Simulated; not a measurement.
# Zr6In2, LDA with spin-orbit coupling: a self-consistent calculation at fixed positions

Program: an electronic-structure code (development build), plane waves with its own PAW datasets. The cell is a known structure type with other elements put in, at an estimated volume, with no exact symmetry. It was generated, and needn't be a real material.

## Input

Lengths are in Å, energies in eV and positions fractional. Keys for the starting density, mixing and convergence are left out.

```yaml
crystal:
  lattice:
    - [8.63605405, -0.02978883, -0.03936015]
    - [-0.01489491, 4.38425694, 0.0016352]
    - [-0.01968008, 0.0016352, 4.33103693]
  atoms:
    - { symbol: Zr, position: [0.993187, 0.541992, 0.503683] }
    - { symbol: Zr, position: [0.4991, 0.494838, 0.503964] }
    - { symbol: Zr, position: [0.249932, 0.011713, 0.506585] }
    - { symbol: Zr, position: [0.750771, 0.999244, 0.517343] }
    - { symbol: Zr, position: [0.247526, 0.500547, 0.015249] }
    - { symbol: Zr, position: [0.748445, 0.49545, 0.988737] }
    - { symbol: In, position: [0.991634, 0.999159, 0.013965] }
    - { symbol: In, position: [0.508154, 0.99105, 0.983524] }
kpoints:
  mp_grid: { grid: [2, 4, 4], shift: [0.5, 0.0, 0.0] }
magnetization:
  noncollinear: true
  spin_orbit: true
scf:
  occupations: { method: fermi_dirac }
hamiltonian:
  pseudopotentials: { kind: paw_fr }
  xc: lda
basis:
  ecutwfc: 420
```

## Result

- Free energy: -35390.0944 eV per cell, -4423.7618 eV per atom (its zero depends on the PAW datasets)
- Energy extrapolated to zero smearing: -35389.9825 eV per cell
- Valence electrons: 98
- k-points at the start of the run: 16
- Spin: spinor wavefunctions, with every site's spin moment under 0.01 μB

Electrons near each atom are the smooth valence density's integral over a sphere (radii in Å: Zr 1.40, In 1.40). The spheres may overlap, only waves up to 11 Å⁻¹ are summed, and the values aren't ionic charges.

| Atom | Electrons |
|---|---|
| Zr 1 | 10.23 |
| Zr 2 | 10.21 |
| Zr 3 | 10.19 |
| Zr 4 | 10.26 |
| Zr 5 | 10.19 |
| Zr 6 | 10.26 |
| In 7 | 11.84 |
| In 8 | 11.82 |

Long-wave Fourier components of the smooth valence density, as its integral over the cell times exp(-iG·r), in electrons:

| h k l | d, Å | Re | Im |
|---|---|---|---|
| 1 0 0 | 8.636 | 0.11 | 1.66 |
| 0 1 0 | 4.384 | 3.15 | 1.76 |
| 0 0 1 | 4.331 | 2.80 | 1.62 |
| 2 0 0 | 4.318 | 2.73 | 0.49 |
| 1 -1 0 | 3.920 | 0.76 | -1.12 |
| 1 1 0 | 3.898 | -0.19 | 2.52 |
| 1 0 -1 | 3.885 | 1.84 | 2.52 |
| 1 0 1 | 3.857 | -1.80 | -1.07 |
| 2 -1 0 | 3.087 | 3.65 | -2.64 |
| 0 1 1 | 3.082 | 3.15 | 0.23 |
| 0 1 -1 | 3.080 | 3.23 | -1.56 |
| 2 0 -1 | 3.072 | 3.15 | -0.57 |
| 2 1 0 | 3.066 | 3.45 | 2.24 |
| 2 0 1 | 3.044 | 3.40 | -1.28 |

This state isn't known to be the ground state.
